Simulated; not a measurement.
# Mo2Pt4, PBE: a self-consistent calculation at fixed positions

Program: an electronic-structure code (development build), plane waves with its own PAW datasets. The cell is a known structure type with other elements put in, at an estimated volume. It was generated, and needn't be a real material.

## Input

Lengths are in Å, energies in eV and positions fractional. Keys for the starting density, mixing and convergence are left out.

```yaml
crystal:
  lattice:
    - [0.0, 3.045361, 0.0]
    - [4.18368, -1.52268, 0.0]
    - [-0.692653, 1.52268, -6.208227]
  atoms:
    - { symbol: Mo, position: [0.8452, 0.3922, 0.7018] }
    - { symbol: Mo, position: [0.1548, 0.6078, 0.2982] }
    - { symbol: Pt, position: [0.1665, 0.2568, 0.9688] }
    - { symbol: Pt, position: [0.8785, 0.7432, 0.0312] }
    - { symbol: Pt, position: [0.5933, 0.8021, 0.6067] }
    - { symbol: Pt, position: [0.3979, 0.1979, 0.3933] }
kpoints:
  mp_grid: { grid: [6, 4, 3], shift: [0.5, 0.5, 0.0] }
magnetization:
  spin_polarized: false
scf:
  occupations: { method: fermi_dirac }
  lower_state_search: "off"
hamiltonian:
  pseudopotentials: { kind: paw }
  xc: pbe
basis:
  ecutwfc: 420
```

## Result

- Free energy: -59995.9187 eV per cell, -9999.3198 eV per atom (its zero depends on the PAW datasets)
- Energy extrapolated to zero smearing: -59995.8226 eV per cell
- Valence electrons: 100
- k-points at the start of the run: 36
- Spin: not polarised

Electrons near each atom are the smooth valence density's integral over a sphere (radii in Å: Mo 1.40, Pt 1.40). The spheres may overlap, only waves up to 11 Å⁻¹ are summed, and the values aren't ionic charges.

| Atom | Electrons |
|---|---|
| Mo 1 | 13.94 |
| Mo 2 | 13.94 |
| Pt 3 | 18.02 |
| Pt 4 | 18.02 |
| Pt 5 | 17.76 |
| Pt 6 | 17.76 |

Long-wave Fourier components of the smooth valence density, as its integral over the cell times exp(-iG·r), in electrons:

| h k l | d, Å | Re | Im |
|---|---|---|---|
| 0 0 1 | 6.208 | -0.95 | 0.00 |
| 0 1 0 | 4.158 | -8.16 | 0.00 |
| 0 1 -1 | 3.647 | -4.24 | 0.00 |
| 0 1 1 | 3.290 | -2.04 | 0.00 |
| 0 0 2 | 3.104 | 12.6 | 0.00 |
| 1 0 0 | 2.810 | 3.95 | -2.23 |
| 1 -1 1 | 2.810 | 3.95 | -2.23 |
| 1 -1 0 | 2.764 | 7.11 | -1.98 |
| 1 0 1 | 2.764 | 7.11 | -1.98 |
| 0 1 -2 | 2.631 | -10.8 | 0.00 |
| 1 0 -1 | 2.396 | 31.6 | -0.61 |
| 1 -1 2 | 2.396 | 31.6 | -0.61 |
| 0 1 2 | 2.365 | 25.5 | 0.00 |
| 1 -1 -1 | 2.312 | 19.9 | -1.81 |

This state isn't known to be the ground state.
